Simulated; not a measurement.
# Se4CrNb2, r2SCAN: a self-consistent calculation at fixed positions

Program: an electronic-structure code (development build), plane waves with its own PAW datasets. The cell is strained, with displaced atoms. It was generated, and needn't be a real material. It carries a charge of +2 e.

## Input

Lengths are in Å, energies in eV and positions fractional. Keys for the starting density, mixing and convergence are left out.

```yaml
crystal:
  lattice:
    - [-0.007273, 3.42388, -0.015119]
    - [3.856438, -1.744108, 5.365513]
    - [2.919963, 0.017511, -5.337774]
  atoms:
    - { symbol: Se, position: [0.54658, 0.267399, 0.953503] }
    - { symbol: Se, position: [0.382767, 0.697549, 0.982794] }
    - { symbol: Cr, position: [0.965675, 0.926884, 0.980272] }
    - { symbol: Se, position: [0.826657, 0.796729, 0.518904] }
    - { symbol: Se, position: [0.124847, 0.21201, 0.441725] }
    - { symbol: Nb, position: [0.250415, 0.526817, 0.301129] }
    - { symbol: Nb, position: [0.762043, 0.507407, 0.651623] }
kpoints:
  mp_grid: { grid: [6, 3, 4], shift: [0.0, 0.5, 0.5] }
magnetization:
  spin_polarized: false
scf:
  occupations: { method: fermi_dirac, width: 0.0165 }
  lower_state_search: "off"
hamiltonian:
  pseudopotentials: { kind: paw }
  xc: r2scan
total_charge: 2
basis:
  ecutwfc: 500
```

## Result

- Free energy: -34453.3955 eV per cell, -4921.9136 eV per atom (its zero depends on the PAW datasets)
- Energy extrapolated to zero smearing: -34453.3911 eV per cell
- Valence electrons: 102
- k-points at the start of the run: 36
- Spin: not polarised

Electrons near each atom are the smooth valence density's integral over a sphere (radii in Å: Se 1.40, Cr 1.40, Nb 1.40). The spheres may overlap, only waves up to 11 Å⁻¹ are summed, and the values aren't ionic charges.

| Atom | Electrons |
|---|---|
| Se 1 | 14.91 |
| Se 2 | 15.46 |
| Cr 3 | 13.38 |
| Se 4 | 15.40 |
| Se 5 | 15.16 |
| Nb 6 | 11.57 |
| Nb 7 | 11.64 |

Long-wave Fourier components of the smooth valence density, as the integral over the cell of the density times exp(-iG·r), in electrons:

| h k l | d, Å | Re | Im |
|---|---|---|---|
| 0 1 0 | 5.951 | -8.86 | 6.87 |
| 0 0 1 | 5.487 | 2.96 | 2.31 |
| 0 1 -1 | 5.346 | 10.2 | 2.77 |
| 0 1 1 | 3.373 | 1.91 | 3.87 |
| 1 -1 0 | 3.297 | 22.6 | 0.56 |
| 1 0 0 | 3.283 | 3.97 | -0.20 |
| 0 2 -1 | 3.275 | 3.88 | 4.65 |
| 0 1 -2 | 3.041 | 4.29 | 2.32 |
| 1 -1 1 | 2.991 | 0.37 | -5.06 |
| 1 0 -1 | 2.976 | -5.26 | -2.02 |
| 0 2 0 | 2.976 | -19.3 | 1.27 |
| 0 0 2 | 2.744 | 37.7 | 12.4 |
| 1 -1 -1 | 2.686 | -29.4 | -2.80 |
| 1 0 1 | 2.682 | -34.1 | -9.92 |

This state isn't known to be the ground state. Spin polarisation was switched off, and a magnetic state may lie much lower.
